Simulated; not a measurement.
# AgSi, r2SCAN: a self-consistent calculation at fixed positions

Program: an electronic-structure code (development build), plane waves with its own PAW datasets. The cell is a known structure type with other elements put in, then strained and with its atoms displaced. It was generated, and needn't be a real material.

## Input

Lengths are in Å, energies in eV and positions fractional. Keys for the starting density, mixing and convergence are left out.

```yaml
crystal:
  lattice:
    - [-0.004795, 2.740167, 2.705104]
    - [2.685608, 0.036692, 2.663617]
    - [2.73415, 2.747222, -0.01185]
  atoms:
    - { symbol: Ag, position: [0.476426, 0.507074, 0.52557] }
    - { symbol: Si, position: [0.001253, 0.99611, 0.973925] }
kpoints:
  mp_grid: { grid: [6, 6, 6], shift: [0.0, 0.5, 0.0] }
magnetization:
  spin_polarized: false
scf:
  occupations: { method: fermi_dirac }
  lower_state_search: "off"
hamiltonian:
  pseudopotentials: { kind: paw }
  xc: r2scan
basis:
  ecutwfc: 500
```

## Result

- Free energy: -8241.6008 eV per cell, -4120.8004 eV per atom (its zero depends on the PAW datasets)
- Energy extrapolated to zero smearing: -8241.5851 eV per cell
- Valence electrons: 23
- k-points at the start of the run: 108
- Spin: not polarised

Electrons near each atom are the smooth valence density's integral over a sphere (radii in Å: Ag 1.40, Si 1.40). The spheres may overlap, only waves up to 11 Å⁻¹ are summed, and the values aren't ionic charges.

| Atom | Electrons |
|---|---|
| Ag 1 | 18.13 |
| Si 2 | 3.02 |

Long-wave Fourier components of the smooth valence density, as its integral over the cell times exp(-iG·r), in electrons:

| h k l | d, Å | Re | Im |
|---|---|---|---|
| 0 0 1 | 3.154 | -11.8 | 2.31 |
| 1 0 0 | 3.143 | -11.7 | -1.95 |
| 1 1 1 | 3.135 | -11.9 | 0.97 |
| 0 1 0 | 3.079 | -11.7 | 0.60 |
| 1 0 1 | 2.725 | 12.4 | -0.05 |
| 0 1 1 | 2.712 | 12.0 | -2.27 |
| 1 1 0 | 2.690 | 12.1 | 1.21 |
| 1 1 2 | 1.938 | 7.75 | -1.73 |
| 1 0 -1 | 1.929 | 7.50 | 2.41 |
| 2 1 1 | 1.925 | 7.83 | 0.71 |
| 1 -1 0 | 1.907 | 7.61 | 1.49 |
| 0 1 -1 | 1.904 | 7.67 | 0.91 |
| 1 2 1 | 1.891 | 7.61 | -0.79 |
| 2 1 2 | 1.650 | -6.25 | 0.39 |

This state isn't known to be the ground state.
